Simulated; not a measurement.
# Pt4Sb8, a composed functional: a self-consistent calculation at fixed positions

Program: an electronic-structure code (development build), plane waves with its own PAW datasets. The cell matches entry 5910023 of the Crystallography Open Database, at 1.010 times its volume per atom.

## Input

Lengths are in Å, energies in eV and positions fractional. Keys for the starting density, mixing and convergence are left out.

```yaml
crystal:
  lattice:
    - [6.44122543, 0.0, 0.0]
    - [0.0, 6.44122543, 0.0]
    - [0.0, 0.0, 6.44122543]
  atoms:
    - { symbol: Pt, position: [0.0, 0.0, 0.0] }
    - { symbol: Pt, position: [0.5, 0.0, 0.5] }
    - { symbol: Pt, position: [0.5, 0.5, 0.0] }
    - { symbol: Pt, position: [0.0, 0.5, 0.5] }
    - { symbol: Sb, position: [0.38, 0.38, 0.38] }
    - { symbol: Sb, position: [0.12, 0.62, 0.88] }
    - { symbol: Sb, position: [0.88, 0.12, 0.62] }
    - { symbol: Sb, position: [0.62, 0.88, 0.12] }
    - { symbol: Sb, position: [0.62, 0.62, 0.62] }
    - { symbol: Sb, position: [0.88, 0.38, 0.12] }
    - { symbol: Sb, position: [0.12, 0.88, 0.38] }
    - { symbol: Sb, position: [0.38, 0.12, 0.88] }
kpoints:
  mp_grid: { grid: [3, 3, 3], shift: [0.5, 0.5, 0.5] }
magnetization:
  spin_polarized: false
scf:
  occupations: { method: cold, width: 0.0641 }
  lower_state_search: "off"
hamiltonian:
  pseudopotentials: { kind: paw }
  xc:
    exchange: { pbe: { weight: 1.0, kappa: 0.741, mu: 0.2032 } }
    correlation: lda
basis:
  ecutwfc: 420
```

## Result

- Free energy: -102567.2774 eV per cell, -8547.2731 eV per atom (its zero depends on the PAW datasets)
- Energy extrapolated to zero smearing: -102567.2774 eV per cell
- Valence electrons: 192
- k-points at the start of the run: 4
- Spin: not polarised

Electrons near each atom are the smooth valence density's integral over a sphere (radii in Å: Pt 1.40, Sb 1.40). The spheres may overlap, only waves up to 11 Å⁻¹ are summed, and the values aren't ionic charges.

| Atom | Electrons |
|---|---|
| Pt 1 | 17.20 |
| Pt 2 | 17.20 |
| Pt 3 | 17.20 |
| Pt 4 | 17.20 |
| Sb 5 | 13.29 |
| Sb 6 | 13.29 |
| Sb 7 | 13.29 |
| Sb 8 | 13.29 |
| Sb 9 | 13.29 |
| Sb 10 | 13.29 |
| Sb 11 | 13.29 |
| Sb 12 | 13.29 |

Long-wave Fourier components of the smooth valence density, as its integral over the cell times exp(-iG·r), in electrons:

| h k l | d, Å | Re | Im |
|---|---|---|---|
| 1 1 1 | 3.719 | 19.3 | 0.00 |
| 1 1 -1 | 3.719 | 19.3 | 0.00 |
| 1 -1 1 | 3.719 | 19.3 | 0.00 |
| 1 -1 -1 | 3.719 | 19.3 | 0.00 |
| 0 0 2 | 3.221 | 51.2 | 0.00 |
| 0 2 0 | 3.221 | 51.2 | 0.00 |
| 2 0 0 | 3.221 | 51.2 | 0.00 |
| 0 2 1 | 2.881 | 46.9 | 0.00 |
| 0 2 -1 | 2.881 | -46.9 | 0.00 |
| 1 0 2 | 2.881 | 46.9 | 0.00 |
| 1 0 -2 | 2.881 | -46.9 | 0.00 |
| 2 1 0 | 2.881 | 46.9 | 0.00 |
| 2 -1 0 | 2.881 | -46.9 | 0.00 |
| 1 1 2 | 2.630 | -31.5 | 0.00 |

This state isn't known to be the ground state.
